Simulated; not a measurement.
# Te4Ce2, HSE06: a self-consistent calculation at fixed positions

Program: an electronic-structure code (development build), plane waves with its own PAW datasets. The cell matches entry 9008336 of the Crystallography Open Database, at 1.043 times its volume per atom.

## Input

Lengths are in Å, energies in eV and positions fractional. Keys for the starting density, mixing and convergence are left out.

```yaml
crystal:
  lattice:
    - [4.583688, 0.0, 0.0]
    - [0.0, 4.583688, 0.0]
    - [0.0, 0.0, 9.248503]
  atoms:
    - { symbol: Te, position: [0.0, 0.0, 0.0] }
    - { symbol: Te, position: [0.5, 0.5, 0.0] }
    - { symbol: Te, position: [0.5, 0.0, 0.625] }
    - { symbol: Te, position: [0.0, 0.5, 0.375] }
    - { symbol: Ce, position: [0.5, 0.0, 0.26], spin: 1.0 }
    - { symbol: Ce, position: [0.0, 0.5, 0.74], spin: -1.0 }
kpoints:
  mp_grid: { grid: [4, 4, 2], shift: [0, 0, 0] }
magnetization:
  spin_polarized: true
scf:
  occupations: { method: fermi_dirac, width: 0.033 }
hamiltonian:
  pseudopotentials: { kind: paw }
  xc: hse06
basis:
  ecutwfc: 420
```

## Result

- Free energy: -41104.3544 eV per cell, -6850.7257 eV per atom (its zero depends on the PAW datasets)
- Energy extrapolated to zero smearing: -41104.3544 eV per cell
- Valence electrons: 88
- k-points at the start of the run: 12
- Spin: collinear
- Total spin moment of the cell: about 0.0 μB

Electrons near each atom are the smooth valence density's integral over a sphere (radii in Å: Te 1.40, Ce 1.40). The spheres may overlap, only waves up to 11 Å⁻¹ are summed, and the values aren't ionic charges. The spin moments are the program's own, from other spheres that don't overlap.

| Atom | Electrons | Spin moment, μB |
|---|---|---|
| Te 1 | 14.10 | 0.00 |
| Te 2 | 14.10 | 0.00 |
| Te 3 | 14.16 | 0.01 |
| Te 4 | 14.16 | -0.01 |
| Ce 5 | 9.17 | 1.01 |
| Ce 6 | 9.17 | -1.01 |

Long-wave Fourier components of the smooth valence density, as its integral over the cell times exp(-iG·r), in electrons:

| h k l | d, Å | Re | Im |
|---|---|---|---|
| 0 0 1 | 9.248 | 7.30 | 0.00 |
| 0 0 2 | 4.624 | 9.84 | 0.00 |
| 0 1 1 | 4.107 | 0.00 | 3.20 |
| 0 1 -1 | 4.107 | 0.00 | -3.20 |
| 1 0 1 | 4.107 | 0.00 | -3.20 |
| 1 0 -1 | 4.107 | 0.00 | 3.20 |
| 0 1 2 | 3.255 | 0.00 | -18.9 |
| 0 1 -2 | 3.255 | 0.00 | 18.9 |
| 1 0 2 | 3.255 | 0.00 | 18.9 |
| 1 0 -2 | 3.255 | 0.00 | -18.9 |
| 1 1 0 | 3.241 | -10.3 | 0.00 |
| 1 -1 0 | 3.241 | -10.3 | 0.00 |
| 0 0 3 | 3.083 | 34.4 | 0.00 |
| 1 1 1 | 3.059 | 33.2 | 0.00 |

This state isn't known to be the ground state. A hybrid can settle in a wrong state on a partly filled d or f shell, so these values are doubtful.
